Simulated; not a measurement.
# CoV2O5, r2SCAN: a self-consistent calculation at fixed positions

Program: an electronic-structure code (development build), plane waves with its own PAW datasets. The cell is a crystal's, with a point defect. It was generated, and needn't be a real material.

## Input

Lengths are in Å, energies in eV and positions fractional. Keys for the starting density, mixing and convergence are left out.

```yaml
crystal:
  lattice:
    - [-0.004507, 3.448255, 0.000823]
    - [4.650354, -1.730073, -0.0045]
    - [2.449835, -0.004572, -6.102629]
  atoms:
    - { symbol: Co, position: [0.988632, 0.991591, 0.001294] }
    - { symbol: V, position: [0.812175, 0.61106, 0.655934] }
    - { symbol: V, position: [0.197865, 0.39295, 0.344423] }
    - { symbol: O, position: [0.663933, 0.306498, 0.894809] }
    - { symbol: O, position: [0.98477, 0.925721, 0.726133] }
    - { symbol: O, position: [0.049216, 0.073923, 0.278572] }
    - { symbol: O, position: [0.705332, 0.384991, 0.431223] }
    - { symbol: O, position: [0.32615, 0.61926, 0.568384] }
kpoints:
  mp_grid: { grid: [6, 4, 3], shift: [0.5, 0.5, 0.0] }
magnetization:
  spin_polarized: false
scf:
  occupations: { method: gaussian, width: 0.0125 }
  lower_state_search: "off"
hamiltonian:
  pseudopotentials: { kind: paw }
  xc: r2scan
basis:
  ecutwfc: 500
```

## Result

- Free energy: -13809.4258 eV per cell, -1726.1782 eV per atom (its zero depends on the PAW datasets)
- Energy extrapolated to zero smearing: -13809.4255 eV per cell
- Valence electrons: 73
- k-points at the start of the run: 36
- Spin: not polarised

Electrons near each atom are the smooth valence density's integral over a sphere (radii in Å: Co 1.39, V 1.40, O 0.95). The spheres may overlap, only waves up to 11 Å⁻¹ are summed, and the values aren't ionic charges.

| Atom | Electrons |
|---|---|
| Co 1 | 16.36 |
| V 2 | 14.48 |
| V 3 | 13.50 |
| O 4 | 5.71 |
| O 5 | 5.73 |
| O 6 | 5.71 |
| O 7 | 5.83 |
| O 8 | 5.85 |

Long-wave Fourier components of the smooth valence density, as its integral over the cell times exp(-iG·r), in electrons:

| h k l | d, Å | Re | Im |
|---|---|---|---|
| 0 0 1 | 6.101 | -4.64 | 3.37 |
| 0 1 1 | 4.374 | 12.0 | -4.27 |
| 0 1 0 | 4.312 | -1.29 | -3.82 |
| 1 -1 0 | 3.204 | 21.0 | -4.14 |
| 1 0 0 | 3.199 | 21.9 | 4.08 |
| 0 1 2 | 3.094 | 24.9 | -2.15 |
| 0 0 2 | 3.050 | 4.80 | 4.40 |
| 0 1 -1 | 3.028 | 35.6 | -1.74 |
| 1 -1 -1 | 3.015 | -4.92 | -0.69 |
| 1 0 1 | 3.009 | -4.23 | 2.72 |
| 1 -1 1 | 2.687 | 21.1 | -4.27 |
| 1 0 -1 | 2.685 | 20.9 | 4.80 |
| 1 -1 -2 | 2.381 | 4.73 | 2.91 |
| 1 0 2 | 2.378 | 3.98 | 0.75 |

This state isn't known to be the ground state.
